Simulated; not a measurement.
# Pb2Sb2O4Cl2, a composed functional: a self-consistent calculation at fixed positions

Program: an electronic-structure code (development build), plane waves with its own PAW datasets. The cell is a slab in vacuum. It was generated, and needn't be a real material.

## Input

Lengths are in Å, energies in eV and positions fractional. Keys for the starting density, mixing and convergence are left out.

```yaml
crystal:
  lattice:
    - [5.707711, 0.0, 0.0]
    - [2.860093, -8.377965, 0.0]
    - [0.0, 0.0, 15.08312]
  atoms:
    - { symbol: Pb, position: [0.50878, 0.961204, 0.182067] }
    - { symbol: Pb, position: [0.777258, 0.480051, 0.177511] }
    - { symbol: Sb, position: [0.119666, 0.721625, 0.062367] }
    - { symbol: Sb, position: [0.968681, 0.121386, 0.012065] }
    - { symbol: O, position: [0.262128, 0.933804, 0.030081] }
    - { symbol: O, position: [0.857183, 0.704476, 0.178987] }
    - { symbol: O, position: [0.8049, 0.934006, 0.045543] }
    - { symbol: O, position: [0.376972, 0.707682, 0.17752] }
    - { symbol: Cl, position: [0.92967, 0.104172, 0.255282] }
    - { symbol: Cl, position: [0.341289, 0.30801, 0.102796] }
kpoints:
  mp_grid: { grid: [4, 2, 1], shift: [0.0, 0.5, 0.0] }
magnetization:
  spin_polarized: false
scf:
  occupations: { method: fermi_dirac, width: 0.0238 }
  lower_state_search: "off"
hamiltonian:
  pseudopotentials: { kind: paw }
  xc: { exchange: rpw86, correlation: lyp }
basis:
  ecutwfc: 420
```

## Result

- Free energy: -41500.6738 eV per cell, -4150.0674 eV per atom (its zero depends on the PAW datasets)
- Energy extrapolated to zero smearing: -41500.6710 eV per cell
- Valence electrons: 96
- k-points at the start of the run: 4
- Spin: not polarised

Electrons near each atom are the smooth valence density's integral over a sphere (radii in Å: Pb 1.40, Sb 1.40, O 0.95, Cl 1.28). The spheres may overlap, only waves up to 11 Å⁻¹ are summed, and the values aren't ionic charges.

| Atom | Electrons |
|---|---|
| Pb 1 | 11.71 |
| Pb 2 | 11.81 |
| Sb 3 | 12.83 |
| Sb 4 | 12.95 |
| O 5 | 5.60 |
| O 6 | 5.54 |
| O 7 | 5.56 |
| O 8 | 5.47 |
| Cl 9 | 6.10 |
| Cl 10 | 6.13 |

Long-wave Fourier components of the smooth valence density, as its integral over the cell times exp(-iG·r), in electrons:

| h k l | d, Å | Re | Im |
|---|---|---|---|
| 0 0 1 | 15.083 | 61.4 | -55.8 |
| 0 1 0 | 8.378 | 17.6 | 11.6 |
| 0 0 2 | 7.542 | 5.42 | -50.5 |
| 0 1 1 | 7.324 | 23.2 | 5.29 |
| 0 1 -1 | 7.324 | 4.54 | 11.5 |
| 0 1 2 | 5.605 | 26.4 | -0.49 |
| 0 1 -2 | 5.605 | -0.99 | -2.32 |
| 1 1 0 | 5.404 | 8.88 | -6.11 |
| 1 0 0 | 5.402 | 14.6 | 3.14 |
| 1 1 1 | 5.087 | 3.14 | 4.13 |
| 1 1 -1 | 5.087 | 16.2 | -2.31 |
| 1 0 1 | 5.085 | 21.7 | -3.88 |
| 1 0 -1 | 5.085 | 6.85 | -4.96 |
| 0 0 3 | 5.028 | -8.56 | -12.6 |

This state isn't known to be the ground state.
